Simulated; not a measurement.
# In3Rh3Dy3, PBE: a self-consistent calculation at fixed positions

Program: an electronic-structure code (development build), plane waves with its own PAW datasets. The cell is a slab in vacuum. It was generated, and needn't be a real material.

## Input

Lengths are in Å, energies in eV and positions fractional. Keys for the starting density, mixing and convergence are left out.

```yaml
crystal:
  lattice:
    - [7.302679, 0.0, 0.0]
    - [-3.38591, -6.897373, 0.0]
    - [0.0, 0.0, 13.484937]
  atoms:
    - { symbol: In, position: [0.994319, 0.23145, 0.214333] }
    - { symbol: In, position: [0.747072, 0.740795, 0.212231] }
    - { symbol: In, position: [0.237139, 0.978985, 0.218924] }
    - { symbol: Rh, position: [0.997847, 0.981086, 0.068662] }
    - { symbol: Rh, position: [0.668307, 0.333829, 0.218947] }
    - { symbol: Rh, position: [0.335465, 0.664427, 0.214814] }
    - { symbol: Dy, position: [0.007296, 0.579934, 0.066971] }
    - { symbol: Dy, position: [0.42559, 0.421575, 0.072374] }
    - { symbol: Dy, position: [0.592816, 0.007687, 0.071572] }
kpoints:
  mp_grid: { grid: [3, 3, 1], shift: [0.0, 0.5, 0.0] }
magnetization:
  spin_polarized: false
scf:
  occupations: { method: fermi_dirac }
  lower_state_search: "off"
hamiltonian:
  pseudopotentials: { kind: paw }
  xc: pbe
basis:
  ecutwfc: 420
```

## Result

- Free energy: -67806.0659 eV per cell, -7534.0073 eV per atom (its zero depends on the PAW datasets)
- Energy extrapolated to zero smearing: -67804.7717 eV per cell
- Valence electrons: 150
- k-points at the start of the run: 5
- Spin: not polarised

Electrons near each atom are the smooth valence density's integral over a sphere (radii in Å: In 1.40, Rh 1.40, Dy 1.40). The spheres may overlap, only waves up to 11 Å⁻¹ are summed, and the values aren't ionic charges.

| Atom | Electrons |
|---|---|
| In 1 | 11.42 |
| In 2 | 11.46 |
| In 3 | 11.44 |
| Rh 4 | 16.13 |
| Rh 5 | 16.01 |
| Rh 6 | 16.04 |
| Dy 7 | 17.85 |
| Dy 8 | 17.86 |
| Dy 9 | 17.84 |

Long-wave Fourier components of the smooth valence density, as the integral over the cell of the density times exp(-iG·r), in electrons:

| h k l | d, Å | Re | Im |
|---|---|---|---|
| 0 0 1 | 13.485 | 82.6 | -101 |
| 0 1 0 | 6.897 | -1.79 | 2.63 |
| 0 0 2 | 6.742 | -15.5 | -80.5 |
| 1 0 0 | 6.555 | -0.82 | 1.80 |
| 1 -1 0 | 6.350 | -1.48 | -1.05 |
| 0 1 1 | 6.141 | 2.36 | 4.73 |
| 0 1 -1 | 6.141 | -0.65 | -0.92 |
| 1 0 1 | 5.896 | 3.22 | 4.46 |
| 1 0 -1 | 5.896 | 1.13 | -1.86 |
| 1 -1 1 | 5.745 | 0.89 | 2.26 |
| 1 -1 -1 | 5.745 | 1.79 | -2.79 |
| 0 1 2 | 4.822 | 6.03 | 0.60 |
| 0 1 -2 | 4.822 | 2.50 | -0.06 |
| 1 0 2 | 4.700 | 7.19 | 0.68 |

This state isn't known to be the ground state. Spin polarisation was switched off, and a magnetic state may lie much lower.
